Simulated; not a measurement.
# Cd2Cu4, PBE: a self-consistent calculation at fixed positions

Program: an electronic-structure code (development build), plane waves with its own PAW datasets. The cell is a known structure type with other elements put in, at an estimated volume. It was generated, and needn't be a real material.

## Input

Lengths are in Å, energies in eV and positions fractional. Keys for the starting density, mixing and convergence are left out.

```yaml
crystal:
  lattice:
    - [-2.096665, 3.311555, 3.561391]
    - [4.19333, 0.0, 0.0]
    - [2.096665, 3.311555, -3.561391]
  atoms:
    - { symbol: Cd, position: [0.794, 0.544, 0.706] }
    - { symbol: Cd, position: [0.206, 0.456, 0.294] }
    - { symbol: Cu, position: [0.218, 0.162, 0.894] }
    - { symbol: Cu, position: [0.606, 0.162, 0.282] }
    - { symbol: Cu, position: [0.782, 0.838, 0.106] }
    - { symbol: Cu, position: [0.394, 0.838, 0.718] }
kpoints:
  mp_grid: { grid: [4, 5, 4], shift: [0.5, 0.5, 0.5] }
magnetization:
  spin_polarized: false
scf:
  occupations: { method: fermi_dirac }
  lower_state_search: "off"
hamiltonian:
  pseudopotentials: { kind: paw }
  xc: pbe
basis:
  ecutwfc: 420
```

## Result

- Free energy: -43008.7857 eV per cell, -7168.1310 eV per atom (its zero depends on the PAW datasets)
- Energy extrapolated to zero smearing: -43008.7679 eV per cell
- Valence electrons: 116
- k-points at the start of the run: 26
- Spin: not polarised

Electrons near each atom are the smooth valence density's integral over a sphere (radii in Å: Cd 1.40, Cu 1.40). The spheres may overlap, only waves up to 11 Å⁻¹ are summed, and the values aren't ionic charges.

| Atom | Electrons |
|---|---|
| Cd 1 | 18.61 |
| Cd 2 | 18.61 |
| Cu 3 | 18.51 |
| Cu 4 | 18.51 |
| Cu 5 | 18.51 |
| Cu 6 | 18.51 |

Long-wave Fourier components of the smooth valence density, as its integral over the cell times exp(-iG·r), in electrons:

| h k l | d, Å | Re | Im |
|---|---|---|---|
| 0 0 1 | 4.850 | 10.7 | 0.00 |
| 1 0 0 | 4.850 | -10.7 | 0.00 |
| 0 1 0 | 3.614 | 4.10 | 0.00 |
| 1 -1 -1 | 3.614 | 4.10 | 0.00 |
| 1 0 -1 | 3.561 | -2.63 | 0.00 |
| 1 0 1 | 3.312 | 17.7 | 0.00 |
| 0 1 -1 | 2.512 | 28.6 | 0.00 |
| 1 1 0 | 2.512 | -28.6 | 0.00 |
| 1 -1 -2 | 2.512 | 28.6 | 0.00 |
| 2 -1 -1 | 2.512 | -28.6 | 0.00 |
| 0 1 2 | 2.441 | 42.8 | 0.00 |
| 1 1 1 | 2.441 | 42.8 | 0.00 |
| 1 -1 1 | 2.441 | 42.8 | 0.00 |
| 2 -1 0 | 2.441 | 42.8 | 0.00 |

This state isn't known to be the ground state.
